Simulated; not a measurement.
# Y2Ir4, PBE: a self-consistent calculation at fixed positions

Program: an electronic-structure code (development build), plane waves with its own PAW datasets. The cell matches entry 1523499 of the Crystallography Open Database, at 0.979 times its volume per atom.

## Input

Lengths are in Å, energies in eV and positions fractional. Keys for the starting density, mixing and convergence are left out.

```yaml
crystal:
  lattice:
    - [0.0, 3.735389, 3.735389]
    - [3.735389, 0.0, 3.735389]
    - [3.735389, 3.735389, 0.0]
  atoms:
    - { symbol: "Y", position: [0.0, 0.0, 0.0] }
    - { symbol: "Y", position: [0.25, 0.25, 0.25] }
    - { symbol: Ir, position: [0.625, 0.625, 0.625] }
    - { symbol: Ir, position: [0.125, 0.625, 0.625] }
    - { symbol: Ir, position: [0.625, 0.625, 0.125] }
    - { symbol: Ir, position: [0.625, 0.125, 0.625] }
kpoints:
  mp_grid: { grid: [4, 4, 4], shift: [0.0, 0.0, 0.0] }
magnetization:
  spin_polarized: false
scf:
  occupations: { method: fermi_dirac }
  lower_state_search: "off"
hamiltonian:
  pseudopotentials: { kind: paw }
  xc: pbe
basis:
  ecutwfc: 420
```

## Result

- Free energy: -55443.3015 eV per cell, -9240.5502 eV per atom (its zero depends on the PAW datasets)
- Energy extrapolated to zero smearing: -55443.2350 eV per cell
- Valence electrons: 90
- k-points at the start of the run: 8
- Spin: not polarised

Electrons near each atom are the smooth valence density's integral over a sphere (radii in Å: Y 1.40, Ir 1.40). The spheres may overlap, only waves up to 11 Å⁻¹ are summed, and the values aren't ionic charges.

| Atom | Electrons |
|---|---|
| Y 1 | 9.02 |
| Y 2 | 9.02 |
| Ir 3 | 16.22 |
| Ir 4 | 16.22 |
| Ir 5 | 16.22 |
| Ir 6 | 16.22 |

Long-wave Fourier components of the smooth valence density, as its integral over the cell times exp(-iG·r), in electrons:

| h k l | d, Å | Re | Im |
|---|---|---|---|
| 0 0 1 | 4.313 | -11.0 | 11.0 |
| 0 1 0 | 4.313 | -11.0 | 11.0 |
| 1 0 0 | 4.313 | -11.0 | 11.0 |
| 1 1 1 | 4.313 | -11.0 | -11.0 |
| 1 2 1 | 2.641 | 8.78 | 0.00 |
| 2 1 1 | 2.641 | 8.78 | 0.00 |
| 0 1 -1 | 2.641 | 8.78 | 0.00 |
| 1 0 -1 | 2.641 | 8.78 | 0.00 |
| 1 1 2 | 2.641 | 8.78 | 0.00 |
| 1 -1 0 | 2.641 | 8.78 | 0.00 |
| 0 1 2 | 2.252 | 13.4 | 13.4 |
| 0 2 1 | 2.252 | 13.4 | 13.4 |
| 1 0 2 | 2.252 | 13.4 | 13.4 |
| 1 1 -1 | 2.252 | 13.4 | -13.4 |

This state isn't known to be the ground state.
